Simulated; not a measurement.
# MoO3, a composed functional: a self-consistent calculation at fixed positions

Program: an electronic-structure code (development build), plane waves with its own PAW datasets. The system is an isolated atom, molecule or cluster in a periodic box.

## Input

Lengths are in Å, energies in eV and positions fractional. Keys for the starting density, mixing and convergence are left out.

```yaml
crystal:
  lattice:
    - [12.967895, 0.0, 0.0]
    - [0.0, 12.979314, 0.0]
    - [0.0, 0.0, 11.414372]
  atoms:
    - { symbol: Mo, position: [0.470921188, 0.526292719, 0.445738149], spin: 2 }
    - { symbol: O, position: [0.610986232, 0.510044514, 0.517648734] }
    - { symbol: O, position: [0.389013768, 0.611328473, 0.558040527] }
    - { symbol: O, position: [0.408281727, 0.388671527, 0.441959473] }
kpoints:
  mp_grid: { grid: [1, 1, 1], shift: [0.0, 0.0, 0.0] }
magnetization:
  spin_polarized: true
scf:
  occupations: { method: fermi_dirac, width: 0.0525 }
hamiltonian:
  pseudopotentials: { kind: paw }
  xc: { exchange: r2scan, correlation: pbesol }
basis:
  ecutwfc: 500
```

## Result

- Free energy: -6676.3141 eV per cell, -1669.0785 eV per atom (its zero depends on the PAW datasets)
- Energy extrapolated to zero smearing: -6676.3141 eV per cell
- Valence electrons: 32
- k-points at the start of the run: 1
- Spin: collinear
- Total spin moment of the cell: about 0.0 μB

Electrons near each atom are the smooth valence density's integral over a sphere (radii in Å: Mo 1.40, O 0.95). The spheres may overlap, only waves up to 11 Å⁻¹ are summed, and the values aren't ionic charges. The spin moments are the program's own, from other spheres that don't overlap.

| Atom | Electrons | Spin moment, μB |
|---|---|---|
| Mo 1 | 12.42 | 0.10 |
| O 2 | 5.41 | -0.09 |
| O 3 | 5.41 | -0.07 |
| O 4 | 5.43 | -0.03 |

Long-wave Fourier components of the smooth valence density, as its integral over the cell times exp(-iG·r), in electrons:

| h k l | d, Å | Re | Im |
|---|---|---|---|
| 0 1 0 | 12.979 | -28.1 | 2.38 |
| 1 0 0 | 12.968 | -27.0 | -5.66 |
| 0 0 1 | 11.414 | -29.5 | -3.30 |
| 1 1 0 | 9.174 | 24.4 | 1.90 |
| 1 -1 0 | 9.174 | 23.4 | 5.71 |
| 0 1 1 | 8.571 | 23.7 | 0.94 |
| 0 1 -1 | 8.571 | 28.2 | -5.37 |
| 1 0 1 | 8.568 | 24.0 | 8.35 |
| 1 0 -1 | 8.568 | 25.8 | 1.49 |
| 1 1 1 | 7.151 | -19.8 | -3.23 |
| 1 1 -1 | 7.151 | -25.1 | 0.30 |
| 1 -1 1 | 7.151 | -22.3 | -9.75 |
| 1 -1 -1 | 7.151 | -20.8 | -0.28 |
| 0 2 0 | 6.490 | 18.6 | -4.30 |

This state isn't known to be the ground state.
